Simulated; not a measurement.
# B2N4, PBEsol: a self-consistent calculation at fixed positions

Program: an electronic-structure code (development build), plane waves with its own PAW datasets. The cell is a known structure type with other elements put in, at an estimated volume. It was generated, and needn't be a real material.

## Input

Lengths are in Å, energies in eV and positions fractional. Keys for the starting density, mixing and convergence are left out.

```yaml
crystal:
  lattice:
    - [0.0, 2.914698, 2.914698]
    - [2.914698, 0.0, 2.914698]
    - [2.914698, 2.914698, 0.0]
  atoms:
    - { symbol: B, position: [0.0, 0.0, 0.0] }
    - { symbol: B, position: [0.25, 0.25, 0.25] }
    - { symbol: "N", position: [0.625, 0.625, 0.625] }
    - { symbol: "N", position: [0.125, 0.625, 0.625] }
    - { symbol: "N", position: [0.625, 0.625, 0.125] }
    - { symbol: "N", position: [0.625, 0.125, 0.625] }
kpoints:
  mp_grid: { grid: [5, 5, 5], shift: [0.0, 0.0, 0.0] }
magnetization:
  spin_polarized: false
scf:
  occupations: { method: gaussian, width: 0.0114 }
  lower_state_search: "off"
hamiltonian:
  pseudopotentials: { kind: paw }
  xc: pbesol
basis:
  ecutwfc: 420
```

## Result

- Free energy: -1797.5010 eV per cell, -299.5835 eV per atom (its zero depends on the PAW datasets)
- Energy extrapolated to zero smearing: -1797.5009 eV per cell
- Valence electrons: 26
- k-points at the start of the run: 10
- Spin: not polarised

Electrons near each atom are the smooth valence density's integral over a sphere (radii in Å: B 1.15, N 1.02). The spheres may overlap, only waves up to 11 Å⁻¹ are summed, and the values aren't ionic charges.

| Atom | Electrons |
|---|---|
| B 1 | 2.04 |
| B 2 | 2.04 |
| N 3 | 4.37 |
| N 4 | 4.37 |
| N 5 | 4.37 |
| N 6 | 4.37 |

Long-wave Fourier components of the smooth valence density, as its integral over the cell times exp(-iG·r), in electrons:

| h k l | d, Å | Re | Im |
|---|---|---|---|
| 0 0 1 | 3.366 | -3.54 | 3.54 |
| 0 1 0 | 3.366 | -3.54 | 3.54 |
| 1 0 0 | 3.366 | -3.54 | 3.54 |
| 1 1 1 | 3.366 | -3.54 | -3.54 |
| 0 1 -1 | 2.061 | 0.66 | 0.00 |
| 1 0 -1 | 2.061 | 0.66 | 0.00 |
| 1 1 2 | 2.061 | 0.66 | 0.00 |
| 1 2 1 | 2.061 | 0.66 | 0.00 |
| 1 -1 0 | 2.061 | 0.66 | 0.00 |
| 2 1 1 | 2.061 | 0.66 | 0.00 |
| 1 1 -1 | 1.758 | 2.29 | -2.29 |
| 1 2 0 | 1.758 | 2.29 | 2.29 |
| 2 1 0 | 1.758 | 2.29 | 2.29 |
| 2 2 1 | 1.758 | 2.29 | -2.29 |

This state isn't known to be the ground state.
